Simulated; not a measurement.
# Te2Sn2Pr2, a composed functional: a self-consistent calculation at fixed positions

Program: an electronic-structure code (development build), plane waves with its own PAW datasets. The cell is disordered. It was generated, and needn't be a real material.

## Input

Lengths are in Å, energies in eV and positions fractional. Keys for the starting density, mixing and convergence are left out.

```yaml
crystal:
  lattice:
    - [6.505072, 1.346448, -0.162057]
    - [0.29907, 5.928491, 0.703189]
    - [1.124658, 0.899977, 5.264133]
  atoms:
    - { symbol: Te, position: [0.933223, 0.741143, 0.064566] }
    - { symbol: Te, position: [0.932861, 0.346958, 0.744681] }
    - { symbol: Sn, position: [0.071183, 0.222838, 0.250631] }
    - { symbol: Sn, position: [0.183172, 0.713624, 0.512418] }
    - { symbol: Pr, position: [0.410617, 0.880205, 0.901979] }
    - { symbol: Pr, position: [0.565259, 0.249748, 0.253631] }
kpoints:
  mp_grid: { grid: [3, 3, 4], shift: [0.0, 0.0, 0.0] }
magnetization:
  spin_polarized: false
scf:
  occupations: { method: fermi_dirac }
  lower_state_search: "off"
hamiltonian:
  pseudopotentials: { kind: paw }
  xc: { exchange: rpw86, correlation: lyp }
basis:
  ecutwfc: 420
```

## Result

- Free energy: -40167.4522 eV per cell, -6694.5754 eV per atom (its zero depends on the PAW datasets)
- Energy extrapolated to zero smearing: -40166.9572 eV per cell
- Valence electrons: 86
- k-points at the start of the run: 19
- Spin: not polarised

Electrons near each atom are the smooth valence density's integral over a sphere (radii in Å: Te 1.40, Sn 1.40, Pr 1.40). The spheres may overlap, only waves up to 11 Å⁻¹ are summed, and the values aren't ionic charges.

| Atom | Electrons |
|---|---|
| Te 1 | 14.17 |
| Te 2 | 14.19 |
| Sn 3 | 12.40 |
| Sn 4 | 12.29 |
| Pr 5 | 10.44 |
| Pr 6 | 10.42 |

Long-wave Fourier components of the smooth valence density, as its integral over the cell times exp(-iG·r), in electrons:

| h k l | d, Å | Re | Im |
|---|---|---|---|
| 1 0 0 | 6.365 | 23.0 | -6.38 |
| 0 1 0 | 5.611 | -1.92 | -0.82 |
| 0 0 1 | 5.167 | 7.67 | -6.59 |
| 1 1 0 | 4.698 | -1.04 | -5.52 |
| 0 1 1 | 4.381 | -1.12 | 0.94 |
| 1 0 1 | 4.347 | -1.05 | 11.4 |
| 1 1 1 | 4.210 | 2.48 | -3.51 |
| 1 -1 0 | 3.846 | -19.9 | -4.05 |
| 1 0 -1 | 3.744 | 1.31 | 8.70 |
| 0 1 -1 | 3.403 | 11.7 | 9.61 |
| 1 -1 -1 | 3.208 | 15.0 | 10.6 |
| 2 0 0 | 3.182 | 19.5 | 3.00 |
| 2 1 0 | 3.040 | -9.29 | -11.9 |
| 1 1 -1 | 3.028 | -24.5 | -1.06 |

This state isn't known to be the ground state.
